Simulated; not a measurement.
# Hf2Zn3K, a composed functional: a self-consistent calculation at fixed positions

Program: an electronic-structure code (development build), plane waves with its own PAW datasets. The cell is a crystal's, with a point defect. It was generated, and needn't be a real material.

## Input

Lengths are in Å, energies in eV and positions fractional. Keys for the starting density, mixing and convergence are left out.

```yaml
crystal:
  lattice:
    - [0.011931, 4.015361, 3.931531]
    - [3.816612, -0.066274, 4.009736]
    - [3.831478, 4.108432, -0.08114]
  atoms:
    - { symbol: Hf, position: [0.030048, 0.987177, 0.976165] }
    - { symbol: Hf, position: [0.268218, 0.264087, 0.271349] }
    - { symbol: Zn, position: [0.580743, 0.654087, 0.665347] }
    - { symbol: Zn, position: [0.154264, 0.583308, 0.652604] }
    - { symbol: Zn, position: [0.607951, 0.618615, 0.10852] }
    - { symbol: K, position: [0.666821, 0.092851, 0.611383] }
kpoints:
  mp_grid: { grid: [4, 4, 4], shift: [0.0, 0.0, 0.0] }
magnetization:
  spin_polarized: false
scf:
  occupations: { method: fermi_dirac }
  lower_state_search: "off"
hamiltonian:
  pseudopotentials: { kind: paw }
  xc: { exchange: { rpbe: 0.78, pbe: 0.22 }, correlation: lda }
basis:
  ecutwfc: 420
```

## Result

- Free energy: -43256.8751 eV per cell, -7209.4792 eV per atom (its zero depends on the PAW datasets)
- Energy extrapolated to zero smearing: -43256.7837 eV per cell
- Valence electrons: 97
- k-points at the start of the run: 36
- Spin: not polarised

Electrons near each atom are the smooth valence density's integral over a sphere (radii in Å: Hf 1.40, Zn 1.40, K 1.40). The spheres may overlap, only waves up to 11 Å⁻¹ are summed, and the values aren't ionic charges.

| Atom | Electrons |
|---|---|
| Hf 1 | 23.82 |
| Hf 2 | 23.78 |
| Zn 3 | 11.35 |
| Zn 4 | 11.26 |
| Zn 5 | 11.27 |
| K 6 | 8.17 |

Long-wave Fourier components of the smooth valence density, as its integral over the cell times exp(-iG·r), in electrons:

| h k l | d, Å | Re | Im |
|---|---|---|---|
| 0 0 1 | 4.652 | 10.1 | -3.04 |
| 0 1 0 | 4.629 | 3.12 | -3.03 |
| 1 1 1 | 4.535 | 19.1 | 6.96 |
| 1 0 0 | 4.516 | 4.15 | -16.5 |
| 1 0 1 | 4.093 | 1.17 | 7.04 |
| 1 1 0 | 4.009 | 2.24 | -1.47 |
| 0 1 1 | 3.818 | -6.29 | 6.11 |
| 0 1 -1 | 2.922 | 36.7 | 3.65 |
| 2 1 1 | 2.809 | 27.5 | -6.67 |
| 1 1 2 | 2.801 | 28.3 | -5.55 |
| 1 -1 0 | 2.782 | 36.0 | 4.94 |
| 1 0 -1 | 2.765 | 26.8 | -2.58 |
| 1 2 1 | 2.764 | 34.6 | 0.56 |
| 1 0 2 | 2.479 | 26.3 | 27.0 |

This state isn't known to be the ground state.
